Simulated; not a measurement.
# As2SIn2, a composed functional: a self-consistent calculation at fixed positions

Program: an electronic-structure code (development build), plane waves with its own PAW datasets. The cell is a known structure type with other elements put in, at an estimated volume. It was generated, and needn't be a real material.

## Input

Lengths are in Å, energies in eV and positions fractional. Keys for the starting density, mixing and convergence are left out.

```yaml
crystal:
  lattice:
    - [4.365249, 0.0, 0.0]
    - [-2.182624, 3.780419, 0.0]
    - [0.0, 0.0, 7.352329]
  atoms:
    - { symbol: As, position: [0.3333, 0.6667, 0.2583] }
    - { symbol: As, position: [0.6667, 0.3333, 0.7417] }
    - { symbol: S, position: [0.0, 0.0, 0.0] }
    - { symbol: In, position: [0.3333, 0.6667, 0.6303] }
    - { symbol: In, position: [0.6667, 0.3333, 0.3697] }
kpoints:
  mp_grid: { grid: [3, 3, 2], shift: [0, 0, 0] }
magnetization:
  spin_polarized: false
scf:
  occupations: { method: methfessel_paxton, width: 0.0458 }
hamiltonian:
  pseudopotentials: { kind: paw }
  xc: { exchange: pbe, correlation: pbe, exx: { coeff: 0.161 } }
basis:
  ecutwfc: 420
```

## Result

The hybrid ran on the mesh above. Its free energy and density were then corrected to a 5×5×3 mesh, by adding the change that a PBE run showed between the two meshes.

- Free energy: -21813.7878 eV per cell, -4362.7576 eV per atom (its zero depends on the PAW datasets)
- Valence electrons: 62
- k-points at the start of the run: 8
- Spin: not polarised

Electrons near each atom are the smooth valence density's integral over a sphere (radii in Å: As 1.40, S 1.32, In 1.40). The spheres may overlap, only waves up to 11 Å⁻¹ are summed, and the values aren't ionic charges.

| Atom | Electrons |
|---|---|
| As 1 | 13.98 |
| As 2 | 13.98 |
| S 3 | 4.95 |
| In 4 | 11.54 |
| In 5 | 11.54 |

Long-wave Fourier components of the smooth valence density, as its integral over the cell times exp(-iG·r), in electrons:

| h k l | d, Å | Re | Im |
|---|---|---|---|
| 0 0 1 | 7.352 | -12.0 | 0.00 |
| 0 1 0 | 3.780 | -16.8 | 0.00 |
| 1 0 0 | 3.780 | -16.8 | 0.00 |
| 1 -1 0 | 3.780 | -16.8 | 0.00 |
| 0 0 2 | 3.676 | -20.1 | 0.00 |
| 0 1 1 | 3.362 | 17.5 | 0.00 |
| 0 1 -1 | 3.362 | 1.18 | 0.00 |
| 1 0 1 | 3.362 | 1.18 | 0.00 |
| 1 0 -1 | 3.362 | 17.5 | 0.00 |
| 1 -1 1 | 3.362 | 17.5 | 0.00 |
| 1 -1 -1 | 3.362 | 1.19 | 0.00 |
| 0 1 2 | 2.635 | 21.2 | 0.00 |
| 0 1 -2 | 2.635 | 1.60 | 0.00 |
| 1 0 2 | 2.635 | 1.60 | 0.00 |

This state isn't known to be the ground state.
